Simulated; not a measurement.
# Gd2Ir2O2, PBE +U with spin-orbit coupling: a self-consistent calculation at fixed positions

Program: an electronic-structure code (development build), plane waves with its own PAW datasets. The cell is a known structure type with other elements put in, at an estimated volume. It was generated, and needn't be a real material.

## Input

Lengths are in Å, energies in eV and positions fractional. Keys for the starting density, mixing and convergence are left out.

```yaml
crystal:
  lattice:
    - [3.488985, 0.0, 0.0]
    - [0.0, 3.488985, 0.0]
    - [0.0, 0.0, 7.742384]
  atoms:
    - { symbol: Gd, position: [0.75, 0.75, 0.36724], spin: 7, spin_axis: [-0.54087, 0.82205, 0.17803] }
    - { symbol: Gd, position: [0.25, 0.25, 0.63276], spin: 7, spin_axis: [-0.54087, 0.82205, 0.17803] }
    - { symbol: Ir, position: [0.25, 0.25, 0.1718], spin: 1, spin_axis: [-0.54087, 0.82205, 0.17803] }
    - { symbol: Ir, position: [0.75, 0.75, 0.8282], spin: 1, spin_axis: [-0.54087, 0.82205, 0.17803] }
    - { symbol: O, position: [0.75, 0.25, 0.5] }
    - { symbol: O, position: [0.25, 0.75, 0.5] }
kpoints:
  mp_grid: { grid: [5, 5, 3], shift: [0.0, 0.0, 0.5] }
magnetization:
  noncollinear: true
  spin_orbit: true
scf:
  occupations: { method: cold, width: 0.1063 }
hamiltonian:
  pseudopotentials: { kind: paw_fr }
  xc: pbe
  hubbard:
    projectors: all-electron-ortho-atomic
    sites:
      - { species: Gd, l: f, u: 8.29, j: 0.93 }
      - { species: Ir, l: d, u: 3.86, j: 0.78 }
basis:
  ecutwfc: 420
```

## Result

- Free energy: -43747.1526 eV per cell, -7291.1921 eV per atom (its zero depends on the PAW datasets)
- Energy extrapolated to zero smearing: -43747.1526 eV per cell
- Valence electrons: 82
- k-points at the start of the run: 75 (the crystal's symmetry wasn't imposed)
- Spin: spinor wavefunctions
- Total spin moment of the cell: about (0.1, 0.0, 0.0) μB

Electrons near each atom are the smooth valence density's integral over a sphere (radii in Å: Gd 1.40, Ir 1.40, O 0.95). The spheres may overlap, only waves up to 11 Å⁻¹ are summed, and the values aren't ionic charges. The spin moments are the program's own, under a smooth weight round each atom that overlaps its neighbours', so an atom can show some of a neighbour's spin and they needn't add up to the total.

| Atom | Electrons | Spin moment (x, y, z), μB |
|---|---|---|
| Gd 1 | 16.76 | 0.30, -0.16, -6.52 |
| Gd 2 | 16.76 | -0.25, 0.20, 6.52 |
| Ir 3 | 15.68 | -0.01, 0.01, 0.36 |
| Ir 4 | 15.68 | 0.01, -0.01, -0.36 |
| O 5 | 6.06 | 0.01, 0.01, 0.00 |
| O 6 | 6.06 | 0.00, 0.00, 0.00 |

Eigenvalues of the Hubbard occupation matrices (spin and orbital together):

- Gd 1 4f: 0.01 0.01 0.01 0.01 0.01 0.01 0.02 0.99 1.00 1.00 1.00 1.00 1.00 1.00
- Gd 2 4f: 0.01 0.01 0.01 0.01 0.01 0.01 0.02 0.99 1.00 1.00 1.00 1.00 1.00 1.00
- Ir 3 5d: 0.05 0.08 0.93 0.93 0.95 0.95 0.96 0.96 0.96 0.96
- Ir 4 5d: 0.05 0.08 0.93 0.93 0.95 0.95 0.96 0.96 0.96 0.96

Long-wave Fourier components of the smooth valence density, as its integral over the cell times exp(-iG·r), in electrons:

| h k l | d, Å | Re | Im |
|---|---|---|---|
| 0 0 1 | 7.742 | -18.7 | 0.00 |
| 0 0 2 | 3.871 | -5.92 | 0.00 |
| 0 1 1 | 3.181 | -2.20 | 0.00 |
| 0 1 -1 | 3.181 | 2.21 | 0.00 |
| 1 0 1 | 3.181 | -2.21 | 0.00 |
| 1 0 -1 | 3.181 | 2.20 | 0.00 |
| 0 1 2 | 2.592 | -32.3 | 0.00 |
| 0 1 -2 | 2.592 | 32.3 | 0.00 |
| 1 0 2 | 2.592 | -32.3 | 0.00 |
| 1 0 -2 | 2.592 | 32.3 | 0.00 |
| 0 0 3 | 2.581 | -10.4 | 0.00 |
| 1 1 0 | 2.467 | -25.2 | 0.00 |
| 1 -1 0 | 2.467 | 25.2 | 0.00 |
| 1 1 1 | 2.351 | -3.53 | 0.00 |

This state isn't known to be the ground state.
